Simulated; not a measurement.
# Ga2Na2P4K4, RPBE: a self-consistent calculation at fixed positions

Program: an electronic-structure code (development build), plane waves with its own PAW datasets. The cell is a slab in vacuum. It was generated, and needn't be a real material.

## Input

Lengths are in Å, energies in eV and positions fractional. Keys for the starting density, mixing and convergence are left out.

```yaml
crystal:
  lattice:
    - [6.526297, 0.0, 0.0]
    - [0.021471, 6.759332, 0.0]
    - [0.0, 0.0, 17.577817]
  atoms:
    - { symbol: Ga, position: [0.703522, 0.391561, 0.044999] }
    - { symbol: Ga, position: [0.215611, 0.430426, 0.040819] }
    - { symbol: Na, position: [0.158376, 0.974743, 0.051231] }
    - { symbol: Na, position: [0.691342, 0.949227, 0.050911] }
    - { symbol: P, position: [0.441953, 0.619419, 0.121337] }
    - { symbol: P, position: [0.910103, 0.836458, 0.389996] }
    - { symbol: P, position: [0.441448, 0.171993, 0.399376] }
    - { symbol: P, position: [0.955736, 0.261207, 0.110674] }
    - { symbol: K, position: [0.452372, 0.73802, 0.30793] }
    - { symbol: K, position: [0.911049, 0.728832, 0.198434] }
    - { symbol: K, position: [0.439851, 0.179081, 0.182822] }
    - { symbol: K, position: [0.968018, 0.186401, 0.309111] }
kpoints:
  mp_grid: { grid: [3, 3, 1], shift: [0.0, 0.0, 0.0] }
magnetization:
  spin_polarized: false
scf:
  occupations: { method: methfessel_paxton, width: 0.0177 }
  lower_state_search: "off"
hamiltonian:
  pseudopotentials: { kind: paw }
  xc: rpbe
basis:
  ecutwfc: 420
```

## Result

- Free energy: -19755.0771 eV per cell, -1646.2564 eV per atom (its zero depends on the PAW datasets)
- Energy extrapolated to zero smearing: -19755.0766 eV per cell
- Valence electrons: 100
- k-points at the start of the run: 5
- Spin: not polarised

Electrons near each atom are the smooth valence density's integral over a sphere (radii in Å: Ga 1.40, Na 1.40, P 1.39, K 1.40). The spheres may overlap, only waves up to 11 Å⁻¹ are summed, and the values aren't ionic charges.

| Atom | Electrons |
|---|---|
| Ga 1 | 11.99 |
| Ga 2 | 11.92 |
| Na 3 | 8.31 |
| Na 4 | 8.25 |
| P 5 | 4.36 |
| P 6 | 3.95 |
| P 7 | 3.86 |
| P 8 | 4.64 |
| K 9 | 7.83 |
| K 10 | 7.84 |
| K 11 | 7.86 |
| K 12 | 7.87 |

Long-wave Fourier components of the smooth valence density, as its integral over the cell times exp(-iG·r), in electrons:

| h k l | d, Å | Re | Im |
|---|---|---|---|
| 0 0 1 | 17.578 | 41.0 | -57.5 |
| 0 0 2 | 8.789 | 14.1 | -23.2 |
| 0 1 0 | 6.759 | 1.26 | -9.00 |
| 1 0 0 | 6.526 | -0.23 | 1.41 |
| 0 1 1 | 6.309 | -11.1 | -14.3 |
| 0 1 -1 | 6.309 | -8.68 | -5.68 |
| 1 0 1 | 6.118 | 1.45 | 0.21 |
| 1 0 -1 | 6.118 | -1.12 | -0.17 |
| 0 0 3 | 5.859 | 23.6 | -30.4 |
| 0 1 2 | 5.358 | -12.4 | -3.15 |
| 0 1 -2 | 5.358 | -0.67 | -17.2 |
| 1 0 2 | 5.240 | 0.49 | 0.35 |
| 1 0 -2 | 5.240 | -0.56 | -1.45 |
| 1 1 0 | 4.702 | 1.08 | 1.61 |

This state isn't known to be the ground state.
